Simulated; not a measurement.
# Al2Sb4Hg, a composed functional: a self-consistent calculation at fixed positions

Program: an electronic-structure code (development build), plane waves with its own PAW datasets. The cell is a known structure type with other elements put in, at an estimated volume. It was generated, and needn't be a real material.

## Input

Lengths are in Å, energies in eV and positions fractional. Keys for the starting density, mixing and convergence are left out.

```yaml
crystal:
  lattice:
    - [0.0, 5.818081, 0.0]
    - [5.818081, 0.0, 0.0]
    - [2.909041, 2.909041, -5.867502]
  atoms:
    - { symbol: Al, position: [0.75, 0.25, 0.5] }
    - { symbol: Sb, position: [0.375, 0.375, 0.75] }
    - { symbol: Sb, position: [0.625, 0.125, 0.25] }
    - { symbol: Sb, position: [0.875, 0.875, 0.75] }
    - { symbol: Sb, position: [0.125, 0.625, 0.25] }
    - { symbol: Hg, position: [0.0, 0.0, 0.0] }
    - { symbol: Al, position: [0.5, 0.5, 0.0] }
kpoints:
  mp_grid: { grid: [2, 2, 2], shift: [0, 0, 0] }
magnetization:
  spin_polarized: false
scf:
  occupations: { method: fermi_dirac }
hamiltonian:
  pseudopotentials: { kind: paw }
  xc:
    exchange: hjs_pbesol
    correlation: pbesol
    exx: { coeff: 0.326, omega: 0.213 }
basis:
  ecutwfc: 420
```

## Result

The hybrid ran on the mesh above. Its free energy and density were then corrected to a 4×4×3 mesh, by adding the change that a PBEsol run showed between the two meshes.

- Free energy: -40540.1886 eV per cell, -5791.4555 eV per atom (its zero depends on the PAW datasets)
- Valence electrons: 86
- k-points at the start of the run: 4
- Spin: not polarised

Electrons near each atom are the smooth valence density's integral over a sphere (radii in Å: Al 1.40, Sb 1.40, Hg 1.40). The spheres may overlap, only waves up to 11 Å⁻¹ are summed, and the values aren't ionic charges.

| Atom | Electrons |
|---|---|
| Al 1 | 2.37 |
| Sb 2 | 13.27 |
| Sb 3 | 13.27 |
| Sb 4 | 13.27 |
| Sb 5 | 13.27 |
| Hg 6 | 19.07 |
| Al 7 | 2.39 |

Long-wave Fourier components of the smooth valence density, as its integral over the cell times exp(-iG·r), in electrons:

| h k l | d, Å | Re | Im |
|---|---|---|---|
| 0 0 1 | 5.867 | 17.4 | 0.00 |
| 0 1 0 | 5.213 | 15.1 | -1.71 |
| 0 1 1 | 5.213 | 15.1 | 1.71 |
| 1 0 0 | 5.213 | 15.1 | 1.71 |
| 1 0 1 | 5.213 | 15.1 | -1.71 |
| 1 1 1 | 4.114 | 15.3 | 0.00 |
| 1 -1 0 | 4.114 | 15.3 | 0.00 |
| 1 1 2 | 3.369 | 15.2 | -38.8 |
| 1 1 0 | 3.369 | 15.1 | 38.8 |
| 1 -1 1 | 3.369 | 15.1 | 38.8 |
| 1 -1 -1 | 3.369 | 15.1 | -38.8 |
| 0 1 2 | 3.246 | 12.6 | -0.67 |
| 0 1 -1 | 3.246 | 12.6 | 0.67 |
| 1 0 2 | 3.246 | 12.6 | 0.67 |

This state isn't known to be the ground state.
